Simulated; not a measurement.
# FeCe2S4, PBE: a self-consistent calculation at fixed positions

Program: an electronic-structure code (development build), plane waves with its own PAW datasets. The cell is a known structure type with other elements put in, at an estimated volume. It was generated, and needn't be a real material.

## Input

Lengths are in Å, energies in eV and positions fractional. Keys for the starting density, mixing and convergence are left out.

```yaml
crystal:
  lattice:
    - [0.0, 3.731427, 0.0]
    - [6.462957, 0.0, 0.0]
    - [-3.220155, 1.865713, -6.485745]
  atoms:
    - { symbol: Fe, position: [0.0, 0.0, 0.0] }
    - { symbol: Ce, position: [0.25, 0.75, 0.5] }
    - { symbol: Ce, position: [0.75, 0.25, 0.5] }
    - { symbol: S, position: [0.375, 0.95833, 0.25] }
    - { symbol: S, position: [0.625, 0.04167, 0.75] }
    - { symbol: S, position: [0.875, 0.45833, 0.25] }
    - { symbol: S, position: [0.125, 0.54167, 0.75] }
kpoints:
  mp_grid: { grid: [5, 3, 3], shift: [0.5, 0.0, 0.0] }
magnetization:
  spin_polarized: false
scf:
  occupations: { method: fermi_dirac, width: 0.0287 }
  lower_state_search: "off"
hamiltonian:
  pseudopotentials: { kind: paw }
  xc: pbe
basis:
  ecutwfc: 420
```

## Result

- Free energy: -21246.8101 eV per cell, -3035.2586 eV per atom (its zero depends on the PAW datasets)
- Energy extrapolated to zero smearing: -21246.7845 eV per cell
- Valence electrons: 64
- k-points at the start of the run: 23
- Spin: not polarised

Electrons near each atom are the smooth valence density's integral over a sphere (radii in Å: Fe 1.40, Ce 1.40, S 1.32). The spheres may overlap, only waves up to 11 Å⁻¹ are summed, and the values aren't ionic charges.

| Atom | Electrons |
|---|---|
| Fe 1 | 15.09 |
| Ce 2 | 9.50 |
| Ce 3 | 9.50 |
| S 4 | 5.41 |
| S 5 | 5.41 |
| S 6 | 5.39 |
| S 7 | 5.39 |

Long-wave Fourier components of the smooth valence density, as its integral over the cell times exp(-iG·r), in electrons:

| h k l | d, Å | Re | Im |
|---|---|---|---|
| 0 0 1 | 6.486 | -4.22 | 0.00 |
| 0 1 0 | 5.789 | 14.3 | 0.00 |
| 0 1 -1 | 5.781 | 14.4 | 0.00 |
| 0 1 1 | 3.597 | 12.3 | 0.00 |
| 0 1 -2 | 3.591 | 12.4 | 0.00 |
| 1 0 0 | 3.586 | 12.4 | 0.00 |
| 1 0 1 | 3.586 | 12.4 | 0.00 |
| 0 0 2 | 3.243 | 10.2 | 0.00 |
| 1 1 0 | 3.232 | 16.2 | 0.00 |
| 1 -1 1 | 3.232 | 16.2 | 0.00 |
| 0 2 -1 | 3.232 | 16.2 | 0.00 |
| 0 2 0 | 2.894 | 11.2 | 0.00 |
| 1 1 1 | 2.893 | -5.89 | 0.00 |
| 1 -1 0 | 2.893 | -5.90 | 0.00 |

This state isn't known to be the ground state.
